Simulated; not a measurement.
# Zr4Os4, PBE with spin-orbit coupling: a self-consistent calculation at fixed positions

Program: an electronic-structure code (development build), plane waves with its own PAW datasets. The cell is strained, with displaced atoms. It was generated, and needn't be a real material.

## Input

Lengths are in Å, energies in eV and positions fractional. Keys for the starting density, mixing and convergence are left out.

```yaml
crystal:
  lattice:
    - [3.304516, 3.486083, -3.387182]
    - [-3.299502, 3.338011, 3.244125]
    - [3.130177, -0.069022, 3.143822]
  atoms:
    - { symbol: Zr, position: [0.225587, 0.226396, 0.482356] }
    - { symbol: Zr, position: [0.758784, 0.761384, 0.460117] }
    - { symbol: Zr, position: [0.499085, 0.98761, 0.990709] }
    - { symbol: Zr, position: [0.986918, 0.500612, 0.986846] }
    - { symbol: Os, position: [0.025461, 0.007672, 0.013852] }
    - { symbol: Os, position: [0.492993, 0.488745, 0.995642] }
    - { symbol: Os, position: [0.715022, 0.231246, 0.513589] }
    - { symbol: Os, position: [0.268587, 0.760285, 0.479395] }
kpoints:
  mp_grid: { grid: [3, 4, 4], shift: [0.0, 0.5, 0.0] }
magnetization:
  noncollinear: true
  spin_orbit: true
scf:
  occupations: { method: gaussian, width: 0.0166 }
hamiltonian:
  pseudopotentials: { kind: paw_fr }
  xc: pbe
basis:
  ecutwfc: 420
```

## Result

- Free energy: -62397.0565 eV per cell, -7799.6321 eV per atom (its zero depends on the PAW datasets)
- Energy extrapolated to zero smearing: -62397.0565 eV per cell
- Valence electrons: 112
- k-points at the start of the run: 24
- Spin: spinor wavefunctions, with every site's spin moment under 0.01 μB

Electrons near each atom are the smooth valence density's integral over a sphere (radii in Å: Zr 1.40, Os 1.40). The spheres may overlap, only waves up to 11 Å⁻¹ are summed, and the values aren't ionic charges.

| Atom | Electrons |
|---|---|
| Zr 1 | 10.38 |
| Zr 2 | 10.26 |
| Zr 3 | 10.37 |
| Zr 4 | 10.17 |
| Os 5 | 15.00 |
| Os 6 | 14.82 |
| Os 7 | 14.89 |
| Os 8 | 14.89 |

Long-wave Fourier components of the smooth valence density, as its integral over the cell times exp(-iG·r), in electrons:

| h k l | d, Å | Re | Im |
|---|---|---|---|
| 1 0 0 | 5.594 | -2.77 | -2.17 |
| 0 1 0 | 5.431 | 4.51 | -0.68 |
| 1 -1 0 | 4.678 | 0.06 | -2.30 |
| 0 0 1 | 4.435 | 0.36 | -3.14 |
| 1 0 -1 | 3.521 | 3.31 | -0.05 |
| 0 1 -1 | 3.472 | -6.56 | 1.06 |
| 1 0 1 | 3.431 | 0.39 | -2.60 |
| 1 1 0 | 3.410 | 13.2 | -1.71 |
| 0 1 1 | 3.399 | -0.26 | -2.09 |
| 1 -1 -1 | 3.224 | 13.2 | 2.35 |
| 1 -1 1 | 3.213 | 13.4 | -4.52 |
| 2 -1 0 | 2.870 | 5.07 | -3.42 |
| 1 -2 0 | 2.803 | 1.09 | 1.56 |
| 2 0 0 | 2.797 | 0.78 | -3.66 |

This state isn't known to be the ground state.
